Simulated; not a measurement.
# Ce2Cr2Ge6, r2SCAN: a self-consistent calculation at fixed positions

Program: an electronic-structure code (development build), plane waves with its own PAW datasets. The cell is a known structure type with other elements put in, then strained and with its atoms displaced. It was generated, and needn't be a real material.

## Input

Lengths are in Å, energies in eV and positions fractional. Keys for the starting density, mixing and convergence are left out.

```yaml
crystal:
  lattice:
    - [3.053744, 5.395188, 0.000885]
    - [-3.024359, 5.378223, 0.030748]
    - [-0.027735, 0.016962, 5.575687]
  atoms:
    - { symbol: Ce, position: [0.338212, 0.30868, 0.731549] }
    - { symbol: Ce, position: [0.665481, 0.665373, 0.280532] }
    - { symbol: Cr, position: [0.972809, 0.016405, 0.005438] }
    - { symbol: Cr, position: [0.004393, 0.987369, 0.48542] }
    - { symbol: Ge, position: [0.200237, 0.1727, 0.254933] }
    - { symbol: Ge, position: [0.785038, 0.400583, 0.752134] }
    - { symbol: Ge, position: [0.608878, 0.198645, 0.226531] }
    - { symbol: Ge, position: [0.816661, 0.804149, 0.74113] }
    - { symbol: Ge, position: [0.206296, 0.613678, 0.240684] }
    - { symbol: Ge, position: [0.358125, 0.82107, 0.738908] }
kpoints:
  mp_grid: { grid: [4, 4, 3], shift: [0.5, 0.0, 0.5] }
magnetization:
  spin_polarized: false
scf:
  occupations: { method: fermi_dirac }
  lower_state_search: standard
hamiltonian:
  pseudopotentials: { kind: paw }
  xc: r2scan
basis:
  ecutwfc: 500
```

## Result

- Free energy: -45765.1045 eV per cell, -4576.5105 eV per atom (its zero depends on the PAW datasets)
- Energy extrapolated to zero smearing: -45764.8750 eV per cell
- Valence electrons: 136
- k-points at the start of the run: 24
- Spin: not polarised

Electrons near each atom are the smooth valence density's integral over a sphere (radii in Å: Ce 1.40, Cr 1.40, Ge 1.40). The spheres may overlap, only waves up to 11 Å⁻¹ are summed, and the values aren't ionic charges.

| Atom | Electrons |
|---|---|
| Ce 1 | 9.38 |
| Ce 2 | 9.37 |
| Cr 3 | 13.73 |
| Cr 4 | 13.71 |
| Ge 5 | 13.22 |
| Ge 6 | 13.18 |
| Ge 7 | 13.31 |
| Ge 8 | 13.17 |
| Ge 9 | 13.18 |
| Ge 10 | 13.20 |

Long-wave Fourier components of the smooth valence density, as its integral over the cell times exp(-iG·r), in electrons:

| h k l | d, Å | Re | Im |
|---|---|---|---|
| 0 0 1 | 5.575 | -1.92 | -1.34 |
| 1 1 0 | 5.387 | 17.2 | 0.68 |
| 1 0 0 | 5.306 | 12.9 | -0.23 |
| 0 1 0 | 5.281 | 16.7 | 0.10 |
| 1 1 1 | 3.886 | 16.4 | 1.21 |
| 1 1 -1 | 3.862 | -11.7 | 5.09 |
| 0 1 1 | 3.856 | -15.0 | -5.80 |
| 1 0 -1 | 3.855 | 15.4 | 2.16 |
| 1 0 1 | 3.833 | -15.4 | 3.11 |
| 0 1 -1 | 3.812 | 15.3 | -3.29 |
| 2 1 0 | 3.099 | 11.8 | 1.21 |
| 1 2 0 | 3.084 | 12.3 | 1.38 |
| 1 -1 0 | 3.039 | 13.7 | -5.86 |
| 0 0 2 | 2.788 | -44.7 | -3.69 |

This state isn't known to be the ground state.
